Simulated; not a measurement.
# SnScPd2, r2SCAN: a self-consistent calculation at fixed positions

Program: an electronic-structure code (development build), plane waves with its own PAW datasets. The cell is a slab in vacuum. It was generated, and needn't be a real material.

## Input

Lengths are in Å, energies in eV and positions fractional. Keys for the starting density, mixing and convergence are left out.

```yaml
crystal:
  lattice:
    - [6.479795, 0.0, 0.0]
    - [-0.007993, -4.568322, 0.0]
    - [0.0, 0.0, 17.13480648]
  atoms:
    - { symbol: Sn, position: [0.755677, 0.228714, 0.5039337] }
    - { symbol: Sc, position: [0.238164, 0.248734, 0.5023368] }
    - { symbol: Pd, position: [0.502555, 0.760952, 0.50371889] }
    - { symbol: Pd, position: [0.012363, 0.737372, 0.4960663] }
kpoints:
  mp_grid: { grid: [3, 4, 1], shift: [0.5, 0.0, 0.0] }
magnetization:
  spin_polarized: false
scf:
  occupations: { method: cold, width: 0.1299 }
  lower_state_search: "off"
hamiltonian:
  pseudopotentials: { kind: paw }
  xc: r2scan
efield:
  axis: 3
  dipole_correction: true
  amplitude: -0.27
basis:
  ecutwfc: 500
```

## Result

- Free energy: -22149.2363 eV per cell, -5537.3091 eV per atom (its zero depends on the PAW datasets)
- Energy extrapolated to zero smearing: -22149.2277 eV per cell
- Valence electrons: 61
- k-points at the start of the run: 7
- Spin: not polarised

Electrons near each atom are the smooth valence density's integral over a sphere (radii in Å: Sn 1.40, Sc 1.40, Pd 1.40). The spheres may overlap, only waves up to 11 Å⁻¹ are summed, and the values aren't ionic charges.

| Atom | Electrons |
|---|---|
| Sn 1 | 12.15 |
| Sc 2 | 9.31 |
| Pd 3 | 17.15 |
| Pd 4 | 17.18 |

Long-wave Fourier components of the smooth valence density, as its integral over the cell times exp(-iG·r), in electrons:

| h k l | d, Å | Re | Im |
|---|---|---|---|
| 0 0 1 | 17.135 | -59.9 | 0.52 |
| 0 0 2 | 8.567 | 56.8 | -0.95 |
| 1 0 0 | 6.480 | 1.08 | 1.91 |
| 1 0 1 | 6.061 | -1.27 | -2.60 |
| 1 0 -1 | 6.061 | -0.86 | -1.09 |
| 0 0 3 | 5.712 | -52.3 | 1.27 |
| 1 0 2 | 5.168 | 1.39 | 3.11 |
| 1 0 -2 | 5.168 | 0.62 | 0.23 |
| 0 1 0 | 4.568 | 1.35 | 11.1 |
| 0 1 1 | 4.414 | -0.95 | -10.9 |
| 0 1 -1 | 4.414 | -1.70 | -11.1 |
| 1 0 3 | 4.285 | -1.45 | -3.45 |
| 1 0 -3 | 4.285 | -0.40 | 0.59 |
| 0 0 4 | 4.284 | 47.1 | -1.47 |

This state isn't known to be the ground state.
